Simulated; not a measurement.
# Rh, a composed functional: a self-consistent calculation at fixed positions

Program: an electronic-structure code (development build), plane waves with its own PAW datasets. The cell is a known structure type with other elements put in, at an estimated volume. It was generated, and needn't be a real material.

## Input

Lengths are in Å, energies in eV and positions fractional. Keys for the starting density, mixing and convergence are left out.

```yaml
crystal:
  lattice:
    - [0.0, 1.895863, 1.895863]
    - [1.895863, 0.0, 1.895863]
    - [1.895863, 1.895863, 0.0]
  atoms:
    - { symbol: Rh, position: [0.0, 0.0, 0.0] }
kpoints:
  mp_grid: { grid: [8, 8, 8], shift: [0.0, 0.0, 0.0] }
magnetization:
  spin_polarized: false
scf:
  occupations: { method: fermi_dirac }
  lower_state_search: "off"
hamiltonian:
  pseudopotentials: { kind: paw }
  xc: { exchange: { b88: 0.54, slater: 0.46 }, correlation: lda }
basis:
  ecutwfc: 420
```

## Result

- Free energy: -6382.0293 eV per cell, -6382.0293 eV per atom (its zero depends on the PAW datasets)
- Energy extrapolated to zero smearing: -6382.0012 eV per cell
- Valence electrons: 17
- k-points at the start of the run: 29
- Spin: not polarised

Electrons near each atom are the smooth valence density's integral over a sphere (radii in Å: Rh 1.40). The spheres may overlap, only waves up to 11 Å⁻¹ are summed, and the values aren't ionic charges.

| Atom | Electrons |
|---|---|
| Rh 1 | 16.48 |

Long-wave Fourier components of the smooth valence density, as its integral over the cell times exp(-iG·r), in electrons:

| h k l | d, Å | Re | Im |
|---|---|---|---|
| 0 0 1 | 2.189 | 7.58 | 0.00 |
| 0 1 0 | 2.189 | 7.58 | 0.00 |
| 1 0 0 | 2.189 | 7.58 | 0.00 |
| 1 1 1 | 2.189 | 7.58 | 0.00 |
| 0 1 1 | 1.896 | 6.12 | 0.00 |
| 1 0 1 | 1.896 | 6.12 | 0.00 |
| 1 1 0 | 1.896 | 6.12 | 0.00 |
| 0 1 -1 | 1.341 | 2.78 | 0.00 |
| 1 0 -1 | 1.341 | 2.78 | 0.00 |
| 1 1 2 | 1.341 | 2.78 | 0.00 |
| 1 2 1 | 1.341 | 2.78 | 0.00 |
| 1 -1 0 | 1.341 | 2.78 | 0.00 |
| 2 1 1 | 1.341 | 2.78 | 0.00 |
| 0 1 2 | 1.143 | 1.56 | 0.00 |

This state isn't known to be the ground state.
